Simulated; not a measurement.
# Ce2Ge6, r2SCAN: a self-consistent calculation at fixed positions

Program: an electronic-structure code (development build), plane waves with its own PAW datasets. The cell is a known structure type with other elements put in, at an estimated volume. It was generated, and needn't be a real material.

## Input

Lengths are in Å, energies in eV and positions fractional. Keys for the starting density, mixing and convergence are left out.

```yaml
crystal:
  lattice:
    - [4.29821459, 4.29821459, 0.0]
    - [0.0, 4.29821459, 4.29821459]
    - [4.29821459, 0.0, 4.29821459]
  atoms:
    - { symbol: Ce, position: [0.0, 0.0, 0.0], spin: 1.0 }
    - { symbol: Ce, position: [0.5, 0.5, 0.5], spin: -1.0 }
    - { symbol: Ge, position: [0.0, 0.5, 0.0], spin: 0.0 }
    - { symbol: Ge, position: [0.5, 0.0, 0.5], spin: 0.0 }
    - { symbol: Ge, position: [0.0, 0.0, 0.5], spin: 0.0 }
    - { symbol: Ge, position: [0.5, 0.5, 0.0], spin: 0.0 }
    - { symbol: Ge, position: [0.0, 0.5, 0.5], spin: 0.0 }
    - { symbol: Ge, position: [0.5, 0.0, 0.0], spin: 0.0 }
kpoints:
  mp_grid: { grid: [4, 4, 4], shift: [0.0, 0.0, 0.0] }
magnetization:
  spin_polarized: true
scf:
  occupations: { method: fermi_dirac }
hamiltonian:
  pseudopotentials: { kind: paw }
  xc: r2scan
basis:
  ecutwfc: 500
```

## Result

- Free energy: -39000.5717 eV per cell, -4875.0715 eV per atom (its zero depends on the PAW datasets)
- Energy extrapolated to zero smearing: -39000.4475 eV per cell
- Valence electrons: 108
- k-points at the start of the run: 8
- Spin: collinear
- Total spin moment of the cell: about 0.0 μB

Electrons near each atom are the smooth valence density's integral over a sphere (radii in Å: Ce 1.40, Ge 1.40). The spheres may overlap, only waves up to 11 Å⁻¹ are summed, and the values aren't ionic charges. The spin moments are the program's own, from other spheres that don't overlap.

| Atom | Electrons | Spin moment, μB |
|---|---|---|
| Ce 1 | 9.50 | 0.51 |
| Ce 2 | 9.50 | -0.51 |
| Ge 3 | 12.92 | 0.00 |
| Ge 4 | 12.92 | 0.00 |
| Ge 5 | 12.92 | 0.00 |
| Ge 6 | 12.92 | 0.00 |
| Ge 7 | 12.92 | 0.00 |
| Ge 8 | 12.92 | 0.00 |

Long-wave Fourier components of the smooth valence density, as its integral over the cell times exp(-iG·r), in electrons:

| h k l | d, Å | Re | Im |
|---|---|---|---|
| 0 1 1 | 4.298 | -8.25 | 0.00 |
| 1 0 1 | 4.298 | -8.25 | 0.00 |
| 1 1 0 | 4.298 | -8.25 | 0.00 |
| 0 1 -1 | 3.039 | -10.3 | 0.00 |
| 1 0 -1 | 3.039 | -10.3 | 0.00 |
| 1 1 2 | 3.039 | -10.3 | 0.00 |
| 1 2 1 | 3.039 | -10.3 | 0.00 |
| 1 -1 0 | 3.039 | -10.3 | 0.00 |
| 2 1 1 | 3.039 | -10.3 | 0.00 |
| 0 0 2 | 2.482 | 57.4 | 0.00 |
| 0 2 0 | 2.482 | 57.4 | 0.00 |
| 2 0 0 | 2.482 | 57.4 | 0.00 |
| 2 2 2 | 2.482 | 57.4 | 0.00 |
| 0 2 2 | 2.149 | 50.0 | 0.00 |

This state isn't known to be the ground state. An open f shell has many self-consistent states, and a run often ends in a higher one.
